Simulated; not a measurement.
# Ag4O4Sn2, PBE: a self-consistent calculation at fixed positions

Program: an electronic-structure code (development build), plane waves with its own PAW datasets. The cell is a known structure type with other elements put in, then strained and with its atoms displaced. It was generated, and needn't be a real material.

## Input

Lengths are in Å, energies in eV and positions fractional. Keys for the starting density, mixing and convergence are left out.

```yaml
crystal:
  lattice:
    - [2.850144, 4.112074, 3.179131]
    - [6.103028, 0.042157, -0.036952]
    - [-2.789736, 4.113737, -3.233607]
  atoms:
    - { symbol: Ag, position: [0.99478, 0.487629, 0.4839] }
    - { symbol: Ag, position: [0.01822, 0.99778, 0.497943] }
    - { symbol: O, position: [0.665252, 0.829963, 0.727855] }
    - { symbol: O, position: [0.259947, 0.629296, 0.140319] }
    - { symbol: O, position: [0.364152, 0.145155, 0.257789] }
    - { symbol: O, position: [0.766018, 0.356224, 0.840993] }
    - { symbol: Sn, position: [0.350363, 0.755473, 0.874513] }
    - { symbol: Sn, position: [0.617673, 0.257625, 0.135214] }
    - { symbol: Ag, position: [0.500991, 0.998739, 0.494067] }
    - { symbol: Ag, position: [0.993785, 0.471132, 0.975649] }
kpoints:
  mp_grid: { grid: [4, 4, 4], shift: [0.5, 0.0, 0.0] }
magnetization:
  spin_polarized: false
scf:
  occupations: { method: fermi_dirac }
  lower_state_search: "off"
hamiltonian:
  pseudopotentials: { kind: paw }
  xc: pbe
basis:
  ecutwfc: 420
```

## Result

- Free energy: -44674.3927 eV per cell, -4467.4393 eV per atom (its zero depends on the PAW datasets)
- Energy extrapolated to zero smearing: -44674.3900 eV per cell
- Valence electrons: 128
- k-points at the start of the run: 32
- Spin: not polarised

Electrons near each atom are the smooth valence density's integral over a sphere (radii in Å: Ag 1.40, O 0.95, Sn 1.40). The spheres may overlap, only waves up to 11 Å⁻¹ are summed, and the values aren't ionic charges.

| Atom | Electrons |
|---|---|
| Ag 1 | 18.37 |
| Ag 2 | 18.23 |
| O 3 | 5.65 |
| O 4 | 5.64 |
| O 5 | 5.69 |
| O 6 | 5.74 |
| Sn 7 | 12.03 |
| Sn 8 | 12.10 |
| Ag 9 | 18.34 |
| Ag 10 | 18.49 |

Long-wave Fourier components of the smooth valence density, as its integral over the cell times exp(-iG·r), in electrons:

| h k l | d, Å | Re | Im |
|---|---|---|---|
| 0 0 1 | 5.106 | -12.1 | -0.09 |
| 1 0 0 | 5.042 | 11.5 | -1.45 |
| 1 1 0 | 4.923 | -18.1 | -6.11 |
| 0 1 -1 | 4.861 | -18.5 | -0.15 |
| 0 1 0 | 4.607 | -0.94 | -3.57 |
| 1 1 -1 | 4.263 | 0.16 | 0.45 |
| 1 0 1 | 4.112 | -14.1 | 3.54 |
| 1 0 -1 | 3.223 | -1.73 | -3.83 |
| 1 1 1 | 3.098 | 27.2 | 0.34 |
| 1 2 -1 | 3.042 | 2.65 | 3.88 |
| 1 -1 1 | 3.039 | -24.0 | 1.62 |
| 2 1 0 | 2.961 | -4.09 | -11.5 |
| 0 1 -2 | 2.958 | 5.55 | 2.81 |
| 0 1 1 | 2.788 | -40.2 | -2.53 |

This state isn't known to be the ground state.
